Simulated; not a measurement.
# YAu2Si2, PBE: a self-consistent calculation at fixed positions

Program: an electronic-structure code (development build), plane waves with its own PAW datasets. The cell is a known structure type with other elements put in, at an estimated volume. It was generated, and needn't be a real material.

## Input

Lengths are in Å, energies in eV and positions fractional. Keys for the starting density, mixing and convergence are left out.

```yaml
crystal:
  lattice:
    - [0.0, 4.316962, 0.0]
    - [4.316962, 0.0, 0.0]
    - [2.158481, 2.158481, -5.006476]
  atoms:
    - { symbol: "Y", position: [0.0, 0.0, 0.0] }
    - { symbol: Au, position: [0.75, 0.25, 0.5] }
    - { symbol: Au, position: [0.25, 0.75, 0.5] }
    - { symbol: Si, position: [0.362, 0.362, 0.276] }
    - { symbol: Si, position: [0.638, 0.638, 0.724] }
kpoints:
  mp_grid: { grid: [5, 5, 4], shift: [0.5, 0.5, 0.5] }
magnetization:
  spin_polarized: false
scf:
  occupations: { method: fermi_dirac }
  lower_state_search: "off"
hamiltonian:
  pseudopotentials: { kind: paw }
  xc: pbe
basis:
  ecutwfc: 420
```

## Result

- Free energy: -31420.8977 eV per cell, -6284.1795 eV per atom (its zero depends on the PAW datasets)
- Energy extrapolated to zero smearing: -31420.8699 eV per cell
- Valence electrons: 57
- k-points at the start of the run: 30
- Spin: not polarised

Electrons near each atom are the smooth valence density's integral over a sphere (radii in Å: Y 1.40, Au 1.40, Si 1.40). The spheres may overlap, only waves up to 11 Å⁻¹ are summed, and the values aren't ionic charges.

| Atom | Electrons |
|---|---|
| Y 1 | 8.77 |
| Au 2 | 18.22 |
| Au 3 | 18.22 |
| Si 4 | 3.68 |
| Si 5 | 3.68 |

Long-wave Fourier components of the smooth valence density, as its integral over the cell times exp(-iG·r), in electrons:

| h k l | d, Å | Re | Im |
|---|---|---|---|
| 0 0 1 | 5.006 | -24.3 | 0.00 |
| 0 1 0 | 3.964 | 4.31 | 0.00 |
| 0 1 1 | 3.964 | 4.31 | 0.00 |
| 1 0 0 | 3.964 | 4.31 | 0.00 |
| 1 0 1 | 3.964 | 4.31 | 0.00 |
| 1 1 1 | 3.053 | -16.3 | 0.00 |
| 1 -1 0 | 3.053 | -16.3 | 0.00 |
| 0 1 2 | 2.640 | 5.56 | 0.00 |
| 0 1 -1 | 2.640 | 5.56 | 0.00 |
| 1 0 2 | 2.640 | 5.56 | 0.00 |
| 1 0 -1 | 2.640 | 5.56 | 0.00 |
| 1 1 0 | 2.606 | 24.4 | 0.00 |
| 1 1 2 | 2.606 | 24.4 | 0.00 |
| 1 -1 1 | 2.606 | 24.4 | 0.00 |

This state isn't known to be the ground state.
